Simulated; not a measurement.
# P6Sr2CuW, PBE: a self-consistent calculation at fixed positions

Program: an electronic-structure code (development build), plane waves with its own PAW datasets. The cell is a known structure type with other elements put in, then strained and with its atoms displaced. It was generated, and needn't be a real material.

## Input

Lengths are in Å, energies in eV and positions fractional. Keys for the starting density, mixing and convergence are left out.

```yaml
crystal:
  lattice:
    - [-0.107046, 6.107703, 0.033004]
    - [6.119423, -0.107046, 0.0216]
    - [2.989445, 2.974746, -4.701558]
  atoms:
    - { symbol: P, position: [0.262642, 0.262577, 0.52311] }
    - { symbol: P, position: [0.750583, 0.789199, 0.460205] }
    - { symbol: Sr, position: [0.751303, 0.255805, 0.485044] }
    - { symbol: Sr, position: [0.24691, 0.743082, 0.48499] }
    - { symbol: P, position: [0.352253, 0.198876, 0.980001] }
    - { symbol: P, position: [0.196239, 0.71278, 0.949156] }
    - { symbol: P, position: [0.728916, 0.795487, 0.980904] }
    - { symbol: P, position: [0.805181, 0.306224, 0.974017] }
    - { symbol: Cu, position: [0.509692, 0.468685, 0.03496] }
    - { symbol: W, position: [0.040796, 0.028408, 0.984262] }
kpoints:
  mp_grid: { grid: [4, 4, 4], shift: [0.5, 0.5, 0.0] }
magnetization:
  spin_polarized: false
scf:
  occupations: { method: fermi_dirac }
  lower_state_search: "off"
hamiltonian:
  pseudopotentials: { kind: paw }
  xc: pbe
basis:
  ecutwfc: 420
```

## Result

- Free energy: -28630.2243 eV per cell, -2863.0224 eV per atom (its zero depends on the PAW datasets)
- Energy extrapolated to zero smearing: -28630.1295 eV per cell
- Valence electrons: 83
- k-points at the start of the run: 32
- Spin: not polarised

Electrons near each atom are the smooth valence density's integral over a sphere (radii in Å: P 1.39, Sr 1.40, Cu 1.40, W 1.40). The spheres may overlap, only waves up to 11 Å⁻¹ are summed, and the values aren't ionic charges.

| Atom | Electrons |
|---|---|
| P 1 | 4.87 |
| P 2 | 4.60 |
| Sr 3 | 8.19 |
| Sr 4 | 8.24 |
| P 5 | 5.14 |
| P 6 | 4.70 |
| P 7 | 4.67 |
| P 8 | 4.94 |
| Cu 9 | 19.42 |
| W 10 | 13.54 |

Long-wave Fourier components of the smooth valence density, as its integral over the cell times exp(-iG·r), in electrons:

| h k l | d, Å | Re | Im |
|---|---|---|---|
| 1 0 0 | 5.155 | -6.68 | -1.16 |
| 0 1 0 | 5.153 | -5.86 | -5.25 |
| 0 1 1 | 5.119 | -5.13 | -0.72 |
| 1 0 1 | 5.103 | -3.89 | 3.97 |
| 0 0 1 | 4.729 | 19.6 | -1.85 |
| 1 -1 0 | 4.399 | 17.4 | -5.92 |
| 1 1 1 | 4.247 | 17.3 | -5.48 |
| 1 -1 -1 | 3.225 | 27.5 | -3.65 |
| 1 -1 1 | 3.216 | 26.5 | -8.14 |
| 1 1 0 | 3.180 | 27.1 | 0.36 |
| 1 1 2 | 3.140 | 26.0 | -2.91 |
| 0 2 1 | 3.058 | 28.8 | -0.25 |
| 2 0 1 | 3.052 | 28.6 | -6.73 |
| 1 0 -1 | 2.814 | -8.38 | -4.39 |

This state isn't known to be the ground state.
